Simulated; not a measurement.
# Sr2SbMnO6, r2SCAN +U: a self-consistent calculation at fixed positions

Program: an electronic-structure code (development build), plane waves with its own PAW datasets. The cell is strained, with displaced atoms. It was generated, and needn't be a real material.

## Input

Lengths are in Å, energies in eV and positions fractional. Keys for the starting density, mixing and convergence are left out.

```yaml
crystal:
  lattice:
    - [0.02374, 5.426721, -0.005925]
    - [5.410999, 0.02374, 0.056965]
    - [2.675935, 2.72954, -4.014773]
  atoms:
    - { symbol: Sr, position: [0.266256, 0.756023, 0.470003] }
    - { symbol: Sr, position: [0.756357, 0.297862, 0.483213] }
    - { symbol: Sb, position: [0.026994, 0.015206, 0.988769] }
    - { symbol: Mn, position: [0.490395, 0.492346, 0.017753] }
    - { symbol: O, position: [0.748602, 0.77029, 0.436092] }
    - { symbol: O, position: [0.214274, 0.223333, 0.564817] }
    - { symbol: O, position: [0.27372, 0.242925, 0.947101] }
    - { symbol: O, position: [0.280645, 0.798971, 0.961473] }
    - { symbol: O, position: [0.780653, 0.782585, 0.958964] }
    - { symbol: O, position: [0.796741, 0.284008, 0.96306] }
kpoints:
  mp_grid: { grid: [4, 4, 5], shift: [0.5, 0.5, 0.5] }
magnetization:
  spin_polarized: true
scf:
  occupations: { method: fermi_dirac }
hamiltonian:
  pseudopotentials: { kind: paw }
  xc: r2scan
  hubbard:
    projectors: all-electron-ortho-atomic
    sites:
      - { species: Mn, l: d, u_eff: 2.82 }
      - { species: O, l: p, u_eff: 0.0 }
    v: [{ species: [Mn, O], l: [d, p], v: 1.52, r_cut: 2.376 }]
basis:
  ecutwfc: 500
```

## Result

- Free energy: -20929.1477 eV per cell, -2092.9148 eV per atom (its zero depends on the PAW datasets)
- Energy extrapolated to zero smearing: -20929.1476 eV per cell
- Valence electrons: 86
- k-points at the start of the run: 40
- Spin: collinear
- Total spin moment of the cell: about 4.0 μB

Electrons near each atom are the smooth valence density's integral over a sphere (radii in Å: Sr 1.40, Sb 1.40, Mn 1.40, O 0.95). The spheres may overlap, only waves up to 11 Å⁻¹ are summed, and the values aren't ionic charges. The spin moments are the program's own, from other spheres that don't overlap.

| Atom | Electrons | Spin moment, μB |
|---|---|---|
| Sr 1 | 8.07 | 0.00 |
| Sr 2 | 8.10 | 0.00 |
| Sb 3 | 16.08 | 0.00 |
| Mn 4 | 14.49 | 3.41 |
| O 5 | 5.87 | 0.03 |
| O 6 | 5.98 | 0.04 |
| O 7 | 6.03 | 0.01 |
| O 8 | 5.92 | 0.01 |
| O 9 | 5.79 | -0.01 |
| O 10 | 5.84 | 0.00 |

Long-wave Fourier components of the smooth valence density, as the integral over the cell of the density times exp(-iG·r), in electrons:

| h k l | d, Å | Re | Im |
|---|---|---|---|
| 0 1 0 | 4.539 | 0.62 | -1.52 |
| 1 0 1 | 4.510 | 3.17 | -0.02 |
| 1 0 0 | 4.500 | 0.31 | -2.55 |
| 0 1 1 | 4.453 | 6.17 | 0.87 |
| 0 0 1 | 4.040 | 20.5 | 3.19 |
| 1 1 1 | 3.848 | 19.9 | -2.75 |
| 1 -1 0 | 3.814 | 20.3 | -1.89 |
| 1 1 0 | 2.805 | 16.7 | -6.34 |
| 1 -1 1 | 2.796 | 18.4 | -0.14 |
| 1 1 2 | 2.768 | 19.3 | -5.78 |
| 1 -1 -1 | 2.751 | 17.3 | -2.52 |
| 2 0 1 | 2.713 | 17.0 | 2.39 |
| 0 2 1 | 2.705 | 17.4 | -1.00 |
| 0 1 -1 | 2.431 | -4.11 | -3.36 |

This state isn't known to be the ground state.
